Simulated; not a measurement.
# Br2Se4Al2, PBE: a self-consistent calculation at fixed positions

Program: an electronic-structure code (development build), plane waves with its own PAW datasets. The cell is a known structure type with other elements put in, then strained and with its atoms displaced. It was generated, and needn't be a real material.

## Input

Lengths are in Å, energies in eV and positions fractional. Keys for the starting density, mixing and convergence are left out.

```yaml
crystal:
  lattice:
    - [0.024786, -0.038584, 6.277531]
    - [3.994966, -3.993383, 3.179498]
    - [4.007565, 4.030767, -3.147635]
  atoms:
    - { symbol: Br, position: [0.251735, 0.01036, 0.98803] }
    - { symbol: Br, position: [0.75443, 0.990205, 0.007552] }
    - { symbol: Se, position: [0.657456, 0.507261, 0.822934] }
    - { symbol: Se, position: [0.14837, 0.17306, 0.487423] }
    - { symbol: Se, position: [0.334832, 0.498345, 0.18698] }
    - { symbol: Se, position: [0.835241, 0.815372, 0.500356] }
    - { symbol: Al, position: [0.739467, 0.482545, 0.500387] }
    - { symbol: Al, position: [0.248131, 0.513404, 0.509533] }
kpoints:
  mp_grid: { grid: [4, 3, 3], shift: [0.0, 0.5, 0.0] }
magnetization:
  spin_polarized: false
scf:
  occupations: { method: fermi_dirac }
  lower_state_search: "off"
hamiltonian:
  pseudopotentials: { kind: paw }
  xc: pbe
basis:
  ecutwfc: 420
```

## Result

- Free energy: -28519.3867 eV per cell, -3564.9233 eV per atom (its zero depends on the PAW datasets)
- Energy extrapolated to zero smearing: -28519.2744 eV per cell
- Valence electrons: 84
- k-points at the start of the run: 19
- Spin: not polarised

Electrons near each atom are the smooth valence density's integral over a sphere (radii in Å: Br 1.40, Se 1.40, Al 1.40). The spheres may overlap, only waves up to 11 Å⁻¹ are summed, and the values aren't ionic charges.

| Atom | Electrons |
|---|---|
| Br 1 | 5.80 |
| Br 2 | 5.80 |
| Se 3 | 15.00 |
| Se 4 | 14.92 |
| Se 5 | 15.01 |
| Se 6 | 14.95 |
| Al 7 | 2.39 |
| Al 8 | 2.35 |

Long-wave Fourier components of the smooth valence density, as its integral over the cell times exp(-iG·r), in electrons:

| h k l | d, Å | Re | Im |
|---|---|---|---|
| 0 0 1 | 5.679 | -9.33 | -1.19 |
| 0 1 0 | 5.626 | -8.81 | 0.89 |
| 1 1 -1 | 4.965 | -2.32 | 0.15 |
| 1 1 0 | 4.958 | -0.27 | -1.09 |
| 1 0 -1 | 4.920 | 0.38 | 0.65 |
| 1 0 0 | 4.905 | 0.66 | 0.43 |
| 0 1 1 | 4.001 | -12.3 | -0.28 |
| 0 1 -1 | 3.992 | -9.25 | -0.18 |
| 2 1 -1 | 3.139 | 37.4 | 3.83 |
| 1 1 -2 | 3.124 | -35.8 | -1.60 |
| 1 1 1 | 3.119 | 32.6 | 0.80 |
| 1 2 0 | 3.116 | -33.7 | -2.61 |
| 1 2 -1 | 3.116 | 34.5 | 2.22 |
| 1 0 -2 | 3.115 | 32.1 | 1.65 |

This state isn't known to be the ground state.
